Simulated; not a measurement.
# K2La2O4, a composed functional: a self-consistent calculation at fixed positions

Program: an electronic-structure code (development build), plane waves with its own PAW datasets. The cell is strained, with displaced atoms. It was generated, and needn't be a real material. It carries a charge of +2 e.

## Input

Lengths are in Å, energies in eV and positions fractional. Keys for the starting density, mixing and convergence are left out.

```yaml
crystal:
  lattice:
    - [5.367284, 3.129311, -0.067283]
    - [-1.798065, 3.144849, 0.04618]
    - [1.693469, 1.077777, 6.11291]
  atoms:
    - { symbol: K, position: [0.007645, 0.984887, 0.991686] }
    - { symbol: K, position: [0.505486, 0.477969, 0.978327] }
    - { symbol: La, position: [0.97991, 0.51729, 0.505337] }
    - { symbol: La, position: [0.52059, 0.990091, 0.510002] }
    - { symbol: O, position: [0.262471, 0.56294, 0.681149] }
    - { symbol: O, position: [0.760509, 0.016444, 0.725377] }
    - { symbol: O, position: [0.219051, 0.953271, 0.291738] }
    - { symbol: O, position: [0.727267, 0.515918, 0.280752] }
kpoints:
  mp_grid: { grid: [3, 5, 3], shift: [0.0, 0.5, 0.5] }
magnetization:
  spin_polarized: false
scf:
  occupations: { method: fermi_dirac }
  lower_state_search: "off"
hamiltonian:
  pseudopotentials: { kind: paw }
  xc:
    exchange: { pbe: { weight: 1.0, kappa: 1.249, mu: 0.2333 } }
    correlation: pbesol
total_charge: 2
basis:
  ecutwfc: 420
```

## Result

- Free energy: -17970.6799 eV per cell, -2246.3350 eV per atom (its zero depends on the PAW datasets)
- Energy extrapolated to zero smearing: -17970.5054 eV per cell
- Valence electrons: 62
- k-points at the start of the run: 23
- Spin: not polarised

Electrons near each atom are the smooth valence density's integral over a sphere (radii in Å: K 1.40, La 1.40, O 0.95). The spheres may overlap, only waves up to 11 Å⁻¹ are summed, and the values aren't ionic charges.

| Atom | Electrons |
|---|---|
| K 1 | 7.86 |
| K 2 | 7.86 |
| La 3 | 8.23 |
| La 4 | 8.25 |
| O 5 | 5.56 |
| O 6 | 5.59 |
| O 7 | 5.47 |
| O 8 | 5.53 |

Long-wave Fourier components of the smooth valence density, as the integral over the cell of the density times exp(-iG·r), in electrons:

| h k l | d, Å | Re | Im |
|---|---|---|---|
| 0 0 1 | 6.133 | -7.23 | 1.91 |
| 1 0 0 | 5.924 | 0.23 | 2.02 |
| 1 0 1 | 5.097 | -0.37 | -1.22 |
| 1 0 -1 | 3.735 | 0.42 | 1.09 |
| 0 1 0 | 3.622 | 0.22 | 4.05 |
| 0 1 1 | 3.154 | 1.54 | -1.43 |
| 1 0 2 | 3.136 | -1.52 | -0.95 |
| 1 1 0 | 3.090 | 7.26 | 1.03 |
| 1 -1 0 | 3.090 | 1.04 | -1.82 |
| 0 1 -1 | 3.084 | 0.23 | -2.72 |
| 0 0 2 | 3.066 | 3.10 | 0.23 |
| 2 0 1 | 3.052 | 2.68 | 0.58 |
| 1 1 1 | 2.983 | 0.08 | 1.04 |
| 2 0 0 | 2.962 | 0.36 | -2.51 |

This state isn't known to be the ground state.
